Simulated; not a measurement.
# GdS2Na, r2SCAN: a self-consistent calculation at fixed positions

Program: an electronic-structure code (development build), plane waves with its own PAW datasets. The cell matches entry 1534534 of the Crystallography Open Database, at 1.042 times its volume per atom.

## Input

Lengths are in Å, energies in eV and positions fractional. Keys for the starting density, mixing and convergence are left out.

```yaml
crystal:
  lattice:
    - [4.074661, 0.0, 0.0]
    - [-2.03733, 3.528764, 0.0]
    - [0.0, -2.352506, 6.744806]
  atoms:
    - { symbol: Gd, position: [0.0, 0.0, 0.0] }
    - { symbol: S, position: [0.259, 0.518, 0.777] }
    - { symbol: S, position: [0.741, 0.482, 0.223] }
    - { symbol: Na, position: [0.5, 0.0, 0.5] }
kpoints:
  mp_grid: { grid: [5, 5, 3], shift: [0.0, 0.0, 0.0] }
magnetization:
  spin_polarized: false
scf:
  occupations: { method: methfessel_paxton, width: 0.2554 }
hamiltonian:
  pseudopotentials: { kind: paw }
  xc: r2scan
basis:
  ecutwfc: 500
```

## Result

- Free energy: -12646.2163 eV per cell, -3161.5541 eV per atom (its zero depends on the PAW datasets)
- Energy extrapolated to zero smearing: -12646.2202 eV per cell
- Valence electrons: 39
- k-points at the start of the run: 38 (the crystal's symmetry wasn't imposed)
- Spin: not polarised

Electrons near each atom are the smooth valence density's integral over a sphere (radii in Å: Gd 1.40, S 1.32, Na 1.40). The spheres may overlap, only waves up to 11 Å⁻¹ are summed, and the values aren't ionic charges.

| Atom | Electrons |
|---|---|
| Gd 1 | 15.74 |
| S 2 | 5.37 |
| S 3 | 5.37 |
| Na 4 | 8.20 |

Long-wave Fourier components of the smooth valence density, as its integral over the cell times exp(-iG·r), in electrons:

| h k l | d, Å | Re | Im |
|---|---|---|---|
| 0 0 1 | 6.745 | 9.21 | 0.00 |
| 0 1 -1 | 3.476 | 4.27 | 0.00 |
| 1 0 0 | 3.476 | 4.27 | 0.00 |
| 1 -1 0 | 3.476 | 4.27 | 0.00 |
| 0 0 2 | 3.372 | 12.4 | 0.00 |
| 0 1 0 | 3.332 | 11.9 | 0.00 |
| 1 0 -1 | 3.332 | 11.9 | 0.00 |
| 1 -1 1 | 3.332 | 12.0 | 0.00 |
| 0 1 -2 | 2.894 | 21.6 | 0.00 |
| 1 0 1 | 2.894 | 21.6 | 0.00 |
| 1 -1 -1 | 2.894 | 21.6 | 0.00 |
| 0 1 1 | 2.660 | 1.86 | 0.00 |
| 1 0 -2 | 2.660 | 1.86 | 0.00 |
| 1 -1 2 | 2.660 | 1.86 | 0.00 |

A later search on this cell and these settings reached a state 1.7 meV per atom lower, so the state above isn't the ground state.
